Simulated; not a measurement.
# Se8CuIrCr4, PBE: a self-consistent calculation at fixed positions

Program: an electronic-structure code (development build), plane waves with its own PAW datasets. The cell is a known structure type with other elements put in, then strained and with its atoms displaced. It was generated, and needn't be a real material.

## Input

Lengths are in Å, energies in eV and positions fractional. Keys for the starting density, mixing and convergence are left out.

```yaml
crystal:
  lattice:
    - [0.117782, 5.520971, 5.269085]
    - [5.293218, 0.193088, 5.193779]
    - [5.325051, 5.477498, 0.161255]
  atoms:
    - { symbol: Se, position: [0.64111, 0.64423, 0.558888] }
    - { symbol: Se, position: [0.168854, 0.646185, 0.567985] }
    - { symbol: Se, position: [0.623171, 0.622087, 0.134086] }
    - { symbol: Se, position: [0.616627, 0.189286, 0.578594] }
    - { symbol: Se, position: [0.154378, 0.103872, 0.112678] }
    - { symbol: Se, position: [0.628795, 0.132049, 0.134797] }
    - { symbol: Se, position: [0.160841, 0.134386, 0.585114] }
    - { symbol: Se, position: [0.158152, 0.564163, 0.145219] }
    - { symbol: Cu, position: [0.725252, 0.787175, 0.740809] }
    - { symbol: Ir, position: [0.994291, 0.972867, 0.033944] }
    - { symbol: Cr, position: [0.344317, 0.408126, 0.383383] }
    - { symbol: Cr, position: [0.894491, 0.346349, 0.373756] }
    - { symbol: Cr, position: [0.403645, 0.381629, 0.851355] }
    - { symbol: Cr, position: [0.370705, 0.907746, 0.31842] }
kpoints:
  mp_grid: { grid: [3, 3, 3], shift: [0.0, 0.5, 0.0] }
magnetization:
  spin_polarized: false
scf:
  occupations: { method: fermi_dirac }
  lower_state_search: "off"
hamiltonian:
  pseudopotentials: { kind: paw }
  xc: pbe
basis:
  ecutwfc: 420
```

## Result

- Free energy: -75823.7216 eV per cell, -5415.9801 eV per atom (its zero depends on the PAW datasets)
- Energy extrapolated to zero smearing: -75823.3772 eV per cell
- Valence electrons: 220
- k-points at the start of the run: 14
- Spin: not polarised

Electrons near each atom are the smooth valence density's integral over a sphere (radii in Å: Se 1.40, Cu 1.40, Ir 1.40, Cr 1.40). The spheres may overlap, only waves up to 11 Å⁻¹ are summed, and the values aren't ionic charges.

| Atom | Electrons |
|---|---|
| Se 1 | 14.96 |
| Se 2 | 15.16 |
| Se 3 | 15.07 |
| Se 4 | 15.22 |
| Se 5 | 15.28 |
| Se 6 | 15.25 |
| Se 7 | 15.06 |
| Se 8 | 15.24 |
| Cu 9 | 18.41 |
| Ir 10 | 16.10 |
| Cr 11 | 13.65 |
| Cr 12 | 13.34 |
| Cr 13 | 13.10 |
| Cr 14 | 13.49 |

Long-wave Fourier components of the smooth valence density, as its integral over the cell times exp(-iG·r), in electrons:

| h k l | d, Å | Re | Im |
|---|---|---|---|
| 1 1 1 | 6.260 | -7.33 | -0.67 |
| 1 0 0 | 6.078 | -13.3 | -8.22 |
| 0 0 1 | 6.008 | -15.1 | -20.9 |
| 0 1 0 | 5.966 | -2.83 | -3.97 |
| 1 0 1 | 5.397 | -7.64 | -4.79 |
| 0 1 1 | 5.248 | 5.59 | 2.54 |
| 1 1 0 | 5.146 | -0.44 | 2.77 |
| 1 1 2 | 3.815 | 27.6 | -2.07 |
| 2 1 1 | 3.810 | 27.7 | 2.48 |
| 1 -1 0 | 3.712 | 28.7 | 5.04 |
| 1 2 1 | 3.704 | 28.9 | -5.53 |
| 1 0 -1 | 3.646 | 28.0 | 6.84 |
| 0 1 -1 | 3.644 | 29.1 | 1.23 |
| 2 1 2 | 3.304 | 27.8 | 25.9 |

This state isn't known to be the ground state.
